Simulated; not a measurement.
# Mn, a composed functional: a self-consistent calculation at fixed positions

Program: an electronic-structure code (development build), plane waves with its own PAW datasets. The cell matches entry 9008591 of the Crystallography Open Database, at 1.012 times its volume per atom.

## Input

Lengths are in Å, energies in eV and positions fractional. Keys for the starting density, mixing and convergence are left out.

```yaml
crystal:
  lattice:
    - [-1.546428, 1.546428, 1.546428]
    - [1.546428, -1.546428, 1.546428]
    - [1.546428, 1.546428, -1.546428]
  atoms:
    - { symbol: Mn, position: [0.0, 0.0, 0.0] }
kpoints:
  mp_grid: { grid: [8, 8, 8], shift: [0.5, 0.5, 0.5] }
magnetization:
  spin_polarized: false
scf:
  occupations: { method: cold, width: 0.041 }
  lower_state_search: "off"
hamiltonian:
  pseudopotentials: { kind: paw }
  xc: { exchange: r2scan, correlation: pbesol }
basis:
  ecutwfc: 500
```

## Result

- Free energy: -3906.2764 eV per cell, -3906.2764 eV per atom (its zero depends on the PAW datasets)
- Energy extrapolated to zero smearing: -3906.2762 eV per cell
- Valence electrons: 15
- k-points at the start of the run: 26
- Spin: not polarised

Electrons near each atom are the smooth valence density's integral over a sphere (radii in Å: Mn 1.40). The spheres may overlap, only waves up to 11 Å⁻¹ are summed, and the values aren't ionic charges.

| Atom | Electrons |
|---|---|
| Mn 1 | 14.32 |

Long-wave Fourier components of the smooth valence density, as its integral over the cell times exp(-iG·r), in electrons:

| h k l | d, Å | Re | Im |
|---|---|---|---|
| 0 0 1 | 2.187 | 8.09 | 0.00 |
| 0 1 0 | 2.187 | 8.09 | 0.00 |
| 0 1 -1 | 2.187 | 8.09 | 0.00 |
| 1 0 0 | 2.187 | 8.09 | 0.00 |
| 1 0 -1 | 2.187 | 8.09 | 0.00 |
| 1 -1 0 | 2.187 | 8.09 | 0.00 |
| 1 1 -1 | 1.546 | 5.38 | 0.00 |
| 1 -1 1 | 1.546 | 5.38 | 0.00 |
| 1 -1 -1 | 1.546 | 5.38 | 0.00 |
| 0 1 1 | 1.263 | 3.84 | 0.00 |
| 0 1 -2 | 1.263 | 3.84 | 0.00 |
| 0 2 -1 | 1.263 | 3.84 | 0.00 |
| 1 0 1 | 1.263 | 3.84 | 0.00 |
| 1 0 -2 | 1.263 | 3.84 | 0.00 |

This state isn't known to be the ground state.
